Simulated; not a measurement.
# ScPt4Ni, r2SCAN: a self-consistent calculation at fixed positions

Program: an electronic-structure code (development build), plane waves with its own PAW datasets. The cell is a crystal's, with a point defect. It was generated, and needn't be a real material.

## Input

Lengths are in Å, energies in eV and positions fractional. Keys for the starting density, mixing and convergence are left out.

```yaml
crystal:
  lattice:
    - [5.331036, -0.008968, 0.033367]
    - [-2.673285, 4.516804, -0.024518]
    - [0.022944, -0.00622, 3.663254]
  atoms:
    - { symbol: Sc, position: [0.985571, 0.98877, 0.016341] }
    - { symbol: Pt, position: [0.493254, 0.008177, 0.504546] }
    - { symbol: Ni, position: [0.496996, 0.488, 0.513183] }
    - { symbol: Pt, position: [0.013977, 0.506439, 0.482339] }
    - { symbol: Pt, position: [0.662765, 0.337652, 0.00623] }
    - { symbol: Pt, position: [0.340826, 0.663523, 0.982932] }
kpoints:
  mp_grid: { grid: [4, 4, 5], shift: [0.0, 0.0, 0.0] }
magnetization:
  spin_polarized: false
scf:
  occupations: { method: tetrahedron }
  lower_state_search: "off"
hamiltonian:
  pseudopotentials: { kind: paw }
  xc: r2scan
basis:
  ecutwfc: 500
```

## Result

- Free energy: -58131.7408 eV per cell, -9688.6235 eV per atom (its zero depends on the PAW datasets)
- Valence electrons: 101
- k-points at the start of the run: 42
- Spin: not polarised

Electrons near each atom are the smooth valence density's integral over a sphere (radii in Å: Sc 1.40, Pt 1.40, Ni 1.38). The spheres may overlap, only waves up to 11 Å⁻¹ are summed, and the values aren't ionic charges.

| Atom | Electrons |
|---|---|
| Sc 1 | 9.34 |
| Pt 2 | 17.85 |
| Ni 3 | 18.44 |
| Pt 4 | 17.78 |
| Pt 5 | 17.85 |
| Pt 6 | 17.87 |

Long-wave Fourier components of the smooth valence density, as its integral over the cell times exp(-iG·r), in electrons:

| h k l | d, Å | Re | Im |
|---|---|---|---|
| 1 -1 0 | 4.597 | -17.4 | -1.30 |
| 1 0 0 | 4.583 | -22.9 | -1.23 |
| 0 1 0 | 4.512 | -22.4 | -0.70 |
| 0 0 1 | 3.663 | -7.48 | 0.29 |
| 1 -1 1 | 2.882 | 2.92 | 2.43 |
| 1 0 1 | 2.874 | 9.56 | -1.23 |
| 1 0 -1 | 2.849 | 6.99 | 5.87 |
| 0 1 -1 | 2.849 | 9.41 | 2.18 |
| 1 -1 -1 | 2.847 | 5.23 | 0.35 |
| 0 1 1 | 2.839 | 7.19 | 0.90 |
| 2 -1 0 | 2.665 | 11.8 | 3.34 |
| 1 -2 0 | 2.624 | 11.7 | -0.12 |
| 1 1 0 | 2.616 | 18.0 | 3.09 |
| 2 -2 0 | 2.298 | 22.5 | -0.27 |

This state isn't known to be the ground state.
